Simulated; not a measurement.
# SnI2, PBE: a self-consistent calculation at fixed positions

Program: an electronic-structure code (development build), plane waves with its own PAW datasets. The cell is a known structure type with other elements put in, then strained and with its atoms displaced. It was generated, and needn't be a real material.

## Input

Lengths are in Å, energies in eV and positions fractional. Keys for the starting density, mixing and convergence are left out.

```yaml
crystal:
  lattice:
    - [2.077103, 3.644027, 0.01305]
    - [-2.158131, 3.690809, 0.078666]
    - [-0.106288, 0.085775, 6.88239]
  atoms:
    - { symbol: Sn, position: [0.961621, 0.999649, 0.012014] }
    - { symbol: I, position: [0.366855, 0.331017, 0.244456] }
    - { symbol: I, position: [0.321596, 0.359205, 0.75764] }
kpoints:
  mp_grid: { grid: [5, 5, 3], shift: [0.5, 0.0, 0.5] }
magnetization:
  spin_polarized: false
scf:
  occupations: { method: fermi_dirac }
  lower_state_search: "off"
hamiltonian:
  pseudopotentials: { kind: paw }
  xc: pbe
basis:
  ecutwfc: 420
```

## Result

- Free energy: -21049.9003 eV per cell, -7016.6334 eV per atom (its zero depends on the PAW datasets)
- Energy extrapolated to zero smearing: -21049.9002 eV per cell
- Valence electrons: 48
- k-points at the start of the run: 38
- Spin: not polarised

Electrons near each atom are the smooth valence density's integral over a sphere (radii in Å: Sn 1.40, I 1.40). The spheres may overlap, only waves up to 11 Å⁻¹ are summed, and the values aren't ionic charges.

| Atom | Electrons |
|---|---|
| Sn 1 | 12.24 |
| I 2 | 15.21 |
| I 3 | 15.17 |

Long-wave Fourier components of the smooth valence density, as its integral over the cell times exp(-iG·r), in electrons:

| h k l | d, Å | Re | Im |
|---|---|---|---|
| 0 0 1 | 6.878 | 13.4 | -0.90 |
| 0 1 0 | 3.700 | -3.81 | -19.5 |
| 1 1 0 | 3.666 | 0.42 | 24.1 |
| 1 0 0 | 3.632 | -3.88 | -17.1 |
| 0 0 2 | 3.439 | -13.5 | -1.05 |
| 0 1 1 | 3.313 | 7.15 | -3.05 |
| 1 1 1 | 3.268 | 8.70 | 1.25 |
| 1 0 -1 | 3.231 | 6.04 | -0.71 |
| 0 1 -1 | 3.207 | 9.12 | 1.43 |
| 1 1 -1 | 3.203 | 7.38 | 4.61 |
| 1 0 1 | 3.193 | 9.66 | 3.08 |
| 0 1 2 | 2.570 | 16.8 | 13.0 |
| 1 1 2 | 2.539 | 13.2 | -15.4 |
| 1 0 -2 | 2.515 | 15.5 | 16.5 |

This state isn't known to be the ground state.
